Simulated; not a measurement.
# AsTh, HSE06: a self-consistent calculation at fixed positions

Program: an electronic-structure code (development build), plane waves with its own PAW datasets. The cell is a known structure type with other elements put in, at an estimated volume. It was generated, and needn't be a real material.

## Input

Lengths are in Å, energies in eV and positions fractional. Keys for the starting density, mixing and convergence are left out.

```yaml
crystal:
  lattice:
    - [0.0, 2.933255, 2.933255]
    - [2.933255, 0.0, 2.933255]
    - [2.933255, 2.933255, 0.0]
  atoms:
    - { symbol: As, position: [0.5, 0.5, 0.5] }
    - { symbol: Th, position: [0.0, 0.0, 0.0] }
kpoints:
  mp_grid: { grid: [3, 3, 3], shift: [0, 0, 0] }
magnetization:
  spin_polarized: false
scf:
  occupations: { method: fermi_dirac }
hamiltonian:
  pseudopotentials: { kind: paw }
  xc: hse06
basis:
  ecutwfc: 420
```

## Result

The hybrid ran on the mesh above. Its free energy and density were then corrected to a 5×5×5 mesh, by adding the change that a PBE run showed between the two meshes.

- Free energy: -18096.3440 eV per cell, -9048.1720 eV per atom (its zero depends on the PAW datasets)
- Valence electrons: 27
- k-points at the start of the run: 4
- Spin: not polarised

Electrons near each atom are the smooth valence density's integral over a sphere (radii in Å: As 1.40, Th 1.40). The spheres may overlap, only waves up to 11 Å⁻¹ are summed, and the values aren't ionic charges.

| Atom | Electrons |
|---|---|
| As 1 | 14.45 |
| Th 2 | 8.54 |

Long-wave Fourier components of the smooth valence density, as its integral over the cell times exp(-iG·r), in electrons:

| h k l | d, Å | Re | Im |
|---|---|---|---|
| 0 0 1 | 3.387 | -6.21 | 0.00 |
| 0 1 0 | 3.387 | -6.21 | 0.00 |
| 1 0 0 | 3.387 | -6.21 | 0.00 |
| 1 1 1 | 3.387 | -6.21 | 0.00 |
| 0 1 1 | 2.933 | 13.5 | 0.00 |
| 1 0 1 | 2.933 | 13.5 | 0.00 |
| 1 1 0 | 2.933 | 13.5 | 0.00 |
| 0 1 -1 | 2.074 | 8.61 | 0.00 |
| 1 0 -1 | 2.074 | 8.61 | 0.00 |
| 1 1 2 | 2.074 | 8.61 | 0.00 |
| 1 -1 0 | 2.074 | 8.61 | 0.00 |
| 1 2 1 | 2.074 | 8.61 | 0.00 |
| 2 1 1 | 2.074 | 8.61 | 0.00 |
| 0 1 2 | 1.769 | -5.76 | 0.00 |

This state isn't known to be the ground state.
